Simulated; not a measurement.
# B2Er, r2SCAN: a self-consistent calculation at fixed positions

Program: an electronic-structure code (development build), plane waves with its own PAW datasets. The cell is a slab in vacuum. It was generated, and needn't be a real material.

## Input

Lengths are in Å, energies in eV and positions fractional. Keys for the starting density, mixing and convergence are left out.

```yaml
crystal:
  lattice:
    - [3.233945, 0.0, 0.0]
    - [1.657041, -2.818757, 0.0]
    - [0.0, 0.0, 18.99122418]
  atoms:
    - { symbol: B, position: [0.334257, 0.353257, 0.44757515] }
    - { symbol: B, position: [0.701289, 0.665421, 0.45192952] }
    - { symbol: Er, position: [0.02703, 0.970122, 0.55242485], spin: 3.0 }
kpoints:
  mp_grid: { grid: [6, 6, 1], shift: [0.0, 0.0, 0.0] }
magnetization:
  spin_polarized: true
scf:
  occupations: { method: gaussian, width: 0.1757 }
hamiltonian:
  pseudopotentials: { kind: paw }
  xc: r2scan
efield:
  axis: 3
  dipole_correction: true
basis:
  ecutwfc: 500
```

## Result

- Free energy: -12411.0591 eV per cell, -4137.0197 eV per atom (its zero depends on the PAW datasets)
- Energy extrapolated to zero smearing: -12411.0451 eV per cell
- Valence electrons: 28
- k-points at the start of the run: 20
- Spin: collinear
- Total spin moment of the cell: about 3.7 μB

Electrons near each atom are the smooth valence density's integral over a sphere (radii in Å: B 1.15, Er 1.40). The spheres may overlap, only waves up to 11 Å⁻¹ are summed, and the values aren't ionic charges. The spin moments are the program's own, from other spheres that don't overlap.

| Atom | Electrons | Spin moment, μB |
|---|---|---|
| B 1 | 2.78 | 0.08 |
| B 2 | 2.85 | 0.03 |
| Er 3 | 20.00 | 3.01 |

Long-wave Fourier components of the smooth valence density, as its integral over the cell times exp(-iG·r), in electrons:

| h k l | d, Å | Re | Im |
|---|---|---|---|
| 0 0 1 | 18.991 | -26.1 | 5.15 |
| 0 0 2 | 9.496 | 20.9 | -9.41 |
| 0 0 3 | 6.330 | -13.8 | 12.2 |
| 0 0 4 | 4.748 | 6.01 | -13.3 |
| 0 0 5 | 3.798 | 1.08 | 12.8 |
| 0 0 6 | 3.165 | -6.65 | -10.9 |
| 1 1 0 | 2.822 | 12.4 | 0.43 |
| 0 1 0 | 2.819 | 12.1 | 2.68 |
| 1 1 1 | 2.792 | -11.7 | 4.34 |
| 1 1 -1 | 2.792 | -11.7 | -5.15 |
| 0 1 1 | 2.788 | -12.2 | 2.17 |
| 0 1 -1 | 2.788 | -10.6 | -7.22 |
| 1 0 0 | 2.788 | 12.5 | -2.17 |
| 1 0 1 | 2.758 | -11.0 | 6.56 |

This state isn't known to be the ground state. An open f shell has many self-consistent states, and a run often ends in a higher one.
